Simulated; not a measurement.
# Br8Ba4, a composed functional: a self-consistent calculation at fixed positions

Program: an electronic-structure code (development build), plane waves with its own PAW datasets. The cell is a known structure type with other elements put in, then strained and with its atoms displaced. It was generated, and needn't be a real material.

## Input

Lengths are in Å, energies in eV and positions fractional. Keys for the starting density, mixing and convergence are left out.

```yaml
crystal:
  lattice:
    - [8.432143, 0.028995, -0.073423]
    - [0.017237, 4.925972, 0.047514]
    - [-0.088014, 0.095808, 9.54963]
  atoms:
    - { symbol: Br, position: [0.149024, 0.24797, 0.437307] }
    - { symbol: Br, position: [0.390941, 0.756288, 0.923459] }
    - { symbol: Br, position: [0.66007, 0.26226, 0.066288] }
    - { symbol: Br, position: [0.894659, 0.758414, 0.578476] }
    - { symbol: Ba, position: [0.246156, 0.300253, 0.106881] }
    - { symbol: Ba, position: [0.242435, 0.765638, 0.595842] }
    - { symbol: Ba, position: [0.773389, 0.266578, 0.388019] }
    - { symbol: Ba, position: [0.772779, 0.776043, 0.898279] }
    - { symbol: Br, position: [5.4e-05, 0.206754, 0.835805] }
    - { symbol: Br, position: [0.471482, 0.779883, 0.324516] }
    - { symbol: Br, position: [0.505104, 0.289733, 0.629066] }
    - { symbol: Br, position: [0.984101, 0.843753, 0.169221] }
kpoints:
  mp_grid: { grid: [2, 4, 2], shift: [0.5, 0.5, 0.5] }
magnetization:
  spin_polarized: false
scf:
  occupations: { method: fermi_dirac, width: 0.0223 }
  lower_state_search: "off"
hamiltonian:
  pseudopotentials: { kind: paw }
  xc: { exchange: r2scan, correlation: pbesol }
basis:
  ecutwfc: 500
```

## Result

- Free energy: -46321.2029 eV per cell, -3860.1002 eV per atom (its zero depends on the PAW datasets)
- Energy extrapolated to zero smearing: -46321.2029 eV per cell
- Valence electrons: 96
- k-points at the start of the run: 8
- Spin: not polarised

Electrons near each atom are the smooth valence density's integral over a sphere (radii in Å: Br 1.40, Ba 1.40). The spheres may overlap, only waves up to 11 Å⁻¹ are summed, and the values aren't ionic charges.

| Atom | Electrons |
|---|---|
| Br 1 | 6.27 |
| Br 2 | 6.19 |
| Br 3 | 6.22 |
| Br 4 | 6.24 |
| Ba 5 | 7.30 |
| Ba 6 | 7.39 |
| Ba 7 | 7.31 |
| Ba 8 | 7.37 |
| Br 9 | 6.20 |
| Br 10 | 6.14 |
| Br 11 | 6.16 |
| Br 12 | 6.18 |

Long-wave Fourier components of the smooth valence density, as its integral over the cell times exp(-iG·r), in electrons:

| h k l | d, Å | Re | Im |
|---|---|---|---|
| 0 0 1 | 9.547 | -0.97 | -1.10 |
| 1 0 0 | 8.431 | 3.41 | -0.33 |
| 1 0 -1 | 6.377 | -1.40 | 2.86 |
| 1 0 1 | 6.264 | -2.17 | 4.60 |
| 0 1 0 | 4.925 | 3.17 | -0.34 |
| 0 0 2 | 4.774 | 10.8 | -0.83 |
| 0 1 1 | 4.413 | -5.46 | 0.43 |
| 0 1 -1 | 4.342 | 7.93 | 0.86 |
| 1 1 0 | 4.266 | 5.66 | 0.48 |
| 1 -1 0 | 4.239 | 3.28 | 1.95 |
| 2 0 0 | 4.215 | -4.47 | 5.01 |
| 1 0 -2 | 4.186 | 8.33 | -0.70 |
| 1 0 2 | 4.122 | -9.99 | -0.47 |
| 1 -1 -1 | 3.913 | 4.60 | 3.26 |

This state isn't known to be the ground state.
